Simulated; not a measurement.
# LuMn6Ge6, PBE: a self-consistent calculation at fixed positions

Program: an electronic-structure code (development build), plane waves with its own PAW datasets. The cell is a crystal's, with a point defect. It was generated, and needn't be a real material.

## Input

Lengths are in Å, energies in eV and positions fractional. Keys for the starting density, mixing and convergence are left out.

```yaml
crystal:
  lattice:
    - [5.425741, 0.005784, -0.049201]
    - [-2.707861, 4.442565, -5.1e-05]
    - [-0.076807, -0.044436, 8.331309]
  atoms:
    - { symbol: Lu, position: [0.024045, 0.974386, 0.013227] }
    - { symbol: Mn, position: [0.505249, 0.964684, 0.242333] }
    - { symbol: Mn, position: [0.543709, 0.524266, 0.211938] }
    - { symbol: Ge, position: [0.10339, 0.537199, 0.235705] }
    - { symbol: Mn, position: [0.018075, 0.48296, 0.753438] }
    - { symbol: Mn, position: [0.531288, 0.531587, 0.766783] }
    - { symbol: Mn, position: [0.461781, 0.998018, 0.755884] }
    - { symbol: Ge, position: [0.358878, 0.684293, 0.503344] }
    - { symbol: Ge, position: [0.651882, 0.304089, 0.531639] }
    - { symbol: Ge, position: [0.268543, 0.617854, 0.97706] }
    - { symbol: Ge, position: [0.665748, 0.316647, 0.97426] }
    - { symbol: Mn, position: [0.976483, 0.963217, 0.327133] }
    - { symbol: Ge, position: [0.915132, 0.935393, 0.660344] }
kpoints:
  mp_grid: { grid: [4, 4, 2], shift: [0.5, 0.0, 0.0] }
magnetization:
  spin_polarized: false
scf:
  occupations: { method: fermi_dirac }
  lower_state_search: "off"
hamiltonian:
  pseudopotentials: { kind: paw }
  xc: pbe
basis:
  ecutwfc: 420
```

## Result

- Free energy: -63891.1316 eV per cell, -4914.7024 eV per atom (its zero depends on the PAW datasets)
- Energy extrapolated to zero smearing: -63890.7835 eV per cell
- Valence electrons: 199
- k-points at the start of the run: 16
- Spin: not polarised

Electrons near each atom are the smooth valence density's integral over a sphere (radii in Å: Lu 1.40, Mn 1.40, Ge 1.40). The spheres may overlap, only waves up to 11 Å⁻¹ are summed, and the values aren't ionic charges.

| Atom | Electrons |
|---|---|
| Lu 1 | 23.01 |
| Mn 2 | 14.83 |
| Mn 3 | 14.66 |
| Ge 4 | 13.46 |
| Mn 5 | 14.96 |
| Mn 6 | 14.95 |
| Mn 7 | 14.95 |
| Ge 8 | 13.00 |
| Ge 9 | 13.00 |
| Ge 10 | 13.58 |
| Ge 11 | 13.37 |
| Mn 12 | 14.33 |
| Ge 13 | 13.02 |

Long-wave Fourier components of the smooth valence density, as its integral over the cell times exp(-iG·r), in electrons:

| h k l | d, Å | Re | Im |
|---|---|---|---|
| 0 0 1 | 8.330 | 17.3 | 4.97 |
| 1 0 0 | 4.635 | -6.00 | -1.54 |
| 1 -1 0 | 4.627 | -4.06 | 1.17 |
| 0 1 0 | 4.445 | -2.17 | 16.3 |
| 0 0 2 | 4.165 | -19.6 | -6.31 |
| 1 0 -1 | 4.087 | 17.7 | -4.72 |
| 1 -1 -1 | 4.062 | 2.48 | 0.44 |
| 1 -1 1 | 4.028 | 13.2 | -14.8 |
| 1 0 1 | 4.014 | 5.11 | -11.8 |
| 0 1 -1 | 3.940 | -7.42 | 5.36 |
| 0 1 1 | 3.904 | 6.91 | -9.10 |
| 1 0 -2 | 3.131 | 6.44 | -3.08 |
| 1 -1 -2 | 3.111 | 6.69 | -4.08 |
| 1 -1 2 | 3.080 | 4.47 | -14.6 |

This state isn't known to be the ground state.
